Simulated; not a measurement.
# PBO4, a composed functional: a self-consistent calculation at fixed positions

Program: an electronic-structure code (development build), plane waves with its own PAW datasets. The cell is strained, with displaced atoms. It was generated, and needn't be a real material.

## Input

Lengths are in Å, energies in eV and positions fractional. Keys for the starting density, mixing and convergence are left out.

```yaml
crystal:
  lattice:
    - [0.009629, 4.393866, -0.000714]
    - [4.369466, 0.009629, -0.0194]
    - [2.204416, 2.202294, -3.330485]
  atoms:
    - { symbol: P, position: [0.99047, 0.990754, 0.999419] }
    - { symbol: B, position: [0.742954, 0.255825, 0.48673] }
    - { symbol: O, position: [0.399202, 0.259633, 0.750249] }
    - { symbol: O, position: [0.725852, 0.13135, 0.265971] }
    - { symbol: O, position: [0.866899, 0.990854, 0.74937] }
    - { symbol: O, position: [0.000938, 0.6105, 0.261994] }
kpoints:
  mp_grid: { grid: [5, 5, 5], shift: [0.0, 0.0, 0.0] }
magnetization:
  spin_polarized: false
scf:
  occupations: { method: fermi_dirac }
  lower_state_search: "off"
hamiltonian:
  pseudopotentials: { kind: paw }
  xc: { exchange: { rpw86: 0.33, rpbe: 0.67 }, correlation: lyp }
basis:
  ecutwfc: 420
```

## Result

- Free energy: -3208.7188 eV per cell, -534.7865 eV per atom (its zero depends on the PAW datasets)
- Energy extrapolated to zero smearing: -3208.7188 eV per cell
- Valence electrons: 32
- k-points at the start of the run: 63
- Spin: not polarised

Electrons near each atom are the smooth valence density's integral over a sphere (radii in Å: P 1.39, B 1.15, O 0.95). The spheres may overlap, only waves up to 11 Å⁻¹ are summed, and the values aren't ionic charges.

| Atom | Electrons |
|---|---|
| P 1 | 9.36 |
| B 2 | 5.39 |
| O 3 | 6.02 |
| O 4 | 6.05 |
| O 5 | 6.07 |
| O 6 | 6.09 |

Long-wave Fourier components of the smooth valence density, as its integral over the cell times exp(-iG·r), in electrons:

| h k l | d, Å | Re | Im |
|---|---|---|---|
| 0 1 1 | 3.665 | 6.16 | 6.80 |
| 1 0 1 | 3.665 | 6.08 | -6.68 |
| 1 0 0 | 3.664 | 5.54 | 7.19 |
| 0 1 0 | 3.635 | 6.20 | -6.43 |
| 0 0 1 | 3.320 | -0.29 | -0.05 |
| 1 1 1 | 3.105 | -0.54 | 0.56 |
| 1 -1 0 | 3.091 | -0.72 | -0.78 |
| 1 1 2 | 2.275 | 0.58 | -10.7 |
| 1 -1 -1 | 2.269 | 1.86 | -10.7 |
| 1 1 0 | 2.260 | 1.09 | 11.1 |
| 1 -1 1 | 2.256 | 1.70 | 10.7 |
| 2 0 1 | 2.197 | -6.54 | 0.85 |
| 0 2 1 | 2.185 | -6.45 | 0.37 |
| 0 1 2 | 1.982 | -2.05 | 2.84 |

This state isn't known to be the ground state.
